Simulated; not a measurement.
# Pb6Co2Cu4O6, r2SCAN: a self-consistent calculation at fixed positions

Program: an electronic-structure code (development build), plane waves with its own PAW datasets. The cell is a stack of two films. It was generated, and needn't be a real material.

## Input

Lengths are in Å, energies in eV and positions fractional. Keys for the starting density, mixing and convergence are left out.

```yaml
crystal:
  lattice:
    - [3.370415, -0.005857, 0.012949]
    - [-0.006541, 3.768341, 0.04183]
    - [0.095512, 0.276272, 23.63584]
  atoms:
    - { symbol: Pb, position: [0.604459, 0.954463, 0.038833] }
    - { symbol: Pb, position: [0.059636, 0.456466, 0.148877] }
    - { symbol: Pb, position: [0.492925, 0.907313, 0.249474] }
    - { symbol: Pb, position: [0.028329, 0.467901, 0.344226] }
    - { symbol: Pb, position: [0.615258, 0.904603, 0.44215] }
    - { symbol: Pb, position: [0.030205, 0.429622, 0.539029] }
    - { symbol: Co, position: [0.877346, 0.544511, 0.896569] }
    - { symbol: Co, position: [0.56543, 0.999521, 0.700287] }
    - { symbol: Cu, position: [0.419317, 0.091331, 0.829435] }
    - { symbol: Cu, position: [0.403435, 0.999453, 0.953662] }
    - { symbol: Cu, position: [0.047279, 0.551379, 0.629305] }
    - { symbol: Cu, position: [0.088675, 0.555605, 0.761434] }
    - { symbol: O, position: [0.758601, 0.032573, 0.904649] }
    - { symbol: O, position: [0.665843, 0.513822, 0.689173] }
    - { symbol: O, position: [0.385649, 0.514639, 0.831595] }
    - { symbol: O, position: [0.387584, 0.48394, 0.956743] }
    - { symbol: O, position: [0.158761, 0.026185, 0.629083] }
    - { symbol: O, position: [0.19926, 0.988421, 0.757631] }
kpoints:
  mp_grid: { grid: [5, 5, 1], shift: [0.5, 0.5, 0.5] }
magnetization:
  spin_polarized: false
scf:
  occupations: { method: gaussian, width: 0.0375 }
  lower_state_search: "off"
hamiltonian:
  pseudopotentials: { kind: paw }
  xc: r2scan
basis:
  ecutwfc: 500
```

## Result

- Free energy: -111709.8691 eV per cell, -6206.1038 eV per atom (its zero depends on the PAW datasets)
- Energy extrapolated to zero smearing: -111709.8648 eV per cell
- Valence electrons: 230
- k-points at the start of the run: 13
- Spin: not polarised

Electrons near each atom are the smooth valence density's integral over a sphere (radii in Å: Pb 1.40, Co 1.39, Cu 1.40, O 0.95). The spheres may overlap, only waves up to 11 Å⁻¹ are summed, and the values aren't ionic charges.

| Atom | Electrons |
|---|---|
| Pb 1 | 12.19 |
| Pb 2 | 11.95 |
| Pb 3 | 12.02 |
| Pb 4 | 12.03 |
| Pb 5 | 12.02 |
| Pb 6 | 12.16 |
| Co 7 | 16.69 |
| Co 8 | 17.06 |
| Cu 9 | 19.84 |
| Cu 10 | 20.40 |
| Cu 11 | 19.50 |
| Cu 12 | 19.45 |
| O 13 | 5.86 |
| O 14 | 5.72 |
| O 15 | 5.84 |
| O 16 | 5.67 |
| O 17 | 5.62 |
| O 18 | 5.86 |

Long-wave Fourier components of the smooth valence density, as its integral over the cell times exp(-iG·r), in electrons:

| h k l | d, Å | Re | Im |
|---|---|---|---|
| 0 0 1 | 23.631 | 18.9 | 65.6 |
| 0 0 2 | 11.815 | -18.1 | 16.2 |
| 0 0 3 | 7.877 | 10.8 | 12.1 |
| 0 0 4 | 5.908 | -5.26 | 19.5 |
| 0 0 5 | 4.726 | -2.43 | 5.00 |
| 0 0 6 | 3.938 | -2.32 | 14.5 |
| 0 1 0 | 3.768 | -2.47 | 9.25 |
| 0 1 1 | 3.734 | 21.9 | -7.12 |
| 0 1 -1 | 3.708 | 19.5 | -0.36 |
| 0 1 2 | 3.613 | 13.0 | 10.8 |
| 0 1 -2 | 3.566 | 6.14 | -15.7 |
| 0 1 3 | 3.429 | 14.3 | 3.42 |
| 0 0 7 | 3.376 | -10.3 | -0.82 |
| 1 0 0 | 3.370 | -3.27 | -15.9 |

This state isn't known to be the ground state.
